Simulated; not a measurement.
# RhLa2In8, a composed functional: a self-consistent calculation at fixed positions

Program: an electronic-structure code (development build), plane waves with its own PAW datasets. The cell is a slab in vacuum. It was generated, and needn't be a real material.

## Input

Lengths are in Å, energies in eV and positions fractional. Keys for the starting density, mixing and convergence are left out.

```yaml
crystal:
  lattice:
    - [4.751986, 0.0, 0.0]
    - [-0.025889, -12.312222, 0.0]
    - [0.0, 0.0, 19.38835754]
  atoms:
    - { symbol: Rh, position: [0.988404, 0.00463, 0.44266833] }
    - { symbol: La, position: [0.021767, 0.309012, 0.44889594] }
    - { symbol: La, position: [0.995703, 0.6984, 0.44675701] }
    - { symbol: In, position: [0.489946, 0.504495, 0.44175904] }
    - { symbol: In, position: [0.032735, 0.496604, 0.55971331] }
    - { symbol: In, position: [0.499926, 0.111449, 0.43840743] }
    - { symbol: In, position: [2.4e-05, 0.117617, 0.56154171] }
    - { symbol: In, position: [0.478796, 0.876456, 0.44169926] }
    - { symbol: In, position: [0.004977, 0.886003, 0.55897267] }
    - { symbol: In, position: [0.496717, 0.306576, 0.56159257] }
    - { symbol: In, position: [0.512199, 0.700643, 0.55840693] }
kpoints:
  mp_grid: { grid: [4, 2, 1], shift: [0.5, 0.5, 0.0] }
magnetization:
  spin_polarized: false
scf:
  occupations: { method: fermi_dirac }
  lower_state_search: "off"
hamiltonian:
  pseudopotentials: { kind: paw }
  xc:
    exchange: { pbe: { weight: 1.0, kappa: 0.852, mu: 0.1297 } }
    correlation: { pbe: { weight: 1.0, beta: 0.0359 } }
efield:
  axis: 3
  dipole_correction: true
basis:
  ecutwfc: 420
```

## Result

- Free energy: -62993.7606 eV per cell, -5726.7055 eV per atom (its zero depends on the PAW datasets)
- Energy extrapolated to zero smearing: -62993.6060 eV per cell
- Valence electrons: 143
- k-points at the start of the run: 4
- Spin: not polarised

Electrons near each atom are the smooth valence density's integral over a sphere (radii in Å: Rh 1.40, La 1.40, In 1.40). The spheres may overlap, only waves up to 11 Å⁻¹ are summed, and the values aren't ionic charges.

| Atom | Electrons |
|---|---|
| Rh 1 | 16.21 |
| La 2 | 8.23 |
| La 3 | 8.25 |
| In 4 | 11.46 |
| In 5 | 11.40 |
| In 6 | 11.52 |
| In 7 | 11.45 |
| In 8 | 11.53 |
| In 9 | 11.47 |
| In 10 | 11.39 |
| In 11 | 11.40 |

Long-wave Fourier components of the smooth valence density, as its integral over the cell times exp(-iG·r), in electrons:

| h k l | d, Å | Re | Im |
|---|---|---|---|
| 0 0 1 | 19.388 | -131 | -3.18 |
| 0 1 0 | 12.312 | 13.6 | 0.45 |
| 0 1 1 | 10.394 | -11.8 | -7.16 |
| 0 1 -1 | 10.394 | -13.1 | 6.03 |
| 0 0 2 | 9.694 | 99.2 | 5.70 |
| 0 1 2 | 7.617 | 8.18 | 12.8 |
| 0 1 -2 | 7.617 | 10.4 | -11.1 |
| 0 0 3 | 6.463 | -55.9 | -7.17 |
| 0 2 0 | 6.156 | 12.0 | 0.45 |
| 0 2 1 | 5.867 | -12.0 | -8.09 |
| 0 2 -1 | 5.867 | -10.1 | 7.03 |
| 0 1 3 | 5.722 | -3.65 | -16.2 |
| 0 1 -3 | 5.722 | -6.03 | 13.8 |
| 0 2 2 | 5.197 | 9.94 | 14.4 |

This state isn't known to be the ground state.
